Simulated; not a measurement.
# I6Ga6Ti, a composed functional: a self-consistent calculation at fixed positions

Program: an electronic-structure code (development build), plane waves with its own PAW datasets. The cell is a known structure type with other elements put in, then strained and with its atoms displaced. It was generated, and needn't be a real material.

## Input

Lengths are in Å, energies in eV and positions fractional. Keys for the starting density, mixing and convergence are left out.

```yaml
crystal:
  lattice:
    - [-0.07747, -0.054831, 6.017507]
    - [5.031126, -5.244994, 2.990698]
    - [5.190891, 5.32555, -3.121092]
  atoms:
    - { symbol: I, position: [0.496036, 0.765748, 0.76559] }
    - { symbol: I, position: [0.578823, 0.22386, 0.2576] }
    - { symbol: Ga, position: [0.385724, 0.162963, 0.86474] }
    - { symbol: Ga, position: [0.643665, 0.815434, 0.140437] }
    - { symbol: Ga, position: [0.044784, 0.314519, 0.330091] }
    - { symbol: Ga, position: [0.036807, 0.664052, 0.647783] }
    - { symbol: Ti, position: [0.947294, 0.013609, 0.979046] }
    - { symbol: Ga, position: [0.397913, 0.648954, 0.325638] }
    - { symbol: Ga, position: [0.611106, 0.335561, 0.636931] }
    - { symbol: I, position: [0.549586, 0.96625, 0.495226] }
    - { symbol: I, position: [0.978512, 0.019189, 0.493815] }
    - { symbol: I, position: [0.486808, 0.492444, 0.015037] }
    - { symbol: I, position: [0.073536, 0.484035, 0.016734] }
kpoints:
  mp_grid: { grid: [4, 3, 3], shift: [0.5, 0.5, 0.0] }
magnetization:
  spin_polarized: false
scf:
  occupations: { method: fermi_dirac }
  lower_state_search: "off"
hamiltonian:
  pseudopotentials: { kind: paw }
  xc: { exchange: r2scan, correlation: pbesol }
basis:
  ecutwfc: 500
```

## Result

- Free energy: -70490.1253 eV per cell, -5422.3173 eV per atom (its zero depends on the PAW datasets)
- Energy extrapolated to zero smearing: -70489.9784 eV per cell
- Valence electrons: 192
- k-points at the start of the run: 18
- Spin: not polarised

Electrons near each atom are the smooth valence density's integral over a sphere (radii in Å: I 1.40, Ga 1.40, Ti 1.40). The spheres may overlap, only waves up to 11 Å⁻¹ are summed, and the values aren't ionic charges.

| Atom | Electrons |
|---|---|
| I 1 | 15.22 |
| I 2 | 15.36 |
| Ga 3 | 11.87 |
| Ga 4 | 11.80 |
| Ga 5 | 11.69 |
| Ga 6 | 11.69 |
| Ti 7 | 10.35 |
| Ga 8 | 11.81 |
| Ga 9 | 11.68 |
| I 10 | 15.30 |
| I 11 | 15.31 |
| I 12 | 15.37 |
| I 13 | 15.28 |

Long-wave Fourier components of the smooth valence density, as its integral over the cell times exp(-iG·r), in electrons:

| h k l | d, Å | Re | Im |
|---|---|---|---|
| 0 0 1 | 7.385 | 0.49 | -5.44 |
| 0 1 0 | 7.272 | 1.28 | -2.24 |
| 1 1 -1 | 5.262 | -11.3 | 4.84 |
| 0 1 -1 | 5.257 | -12.5 | -4.51 |
| 1 0 -1 | 5.242 | -11.8 | -7.67 |
| 1 0 0 | 5.182 | -29.1 | 4.46 |
| 1 1 0 | 5.127 | 2.87 | 12.8 |
| 0 1 1 | 5.109 | -39.8 | 3.34 |
| 1 1 -2 | 3.756 | -11.8 | 13.6 |
| 1 0 -2 | 3.721 | 5.88 | 3.07 |
| 0 0 2 | 3.692 | 12.5 | -0.21 |
| 1 2 -1 | 3.684 | 1.08 | 0.67 |
| 1 -1 0 | 3.669 | -1.65 | 23.2 |
| 1 -1 -1 | 3.664 | -6.37 | 4.61 |

This state isn't known to be the ground state.
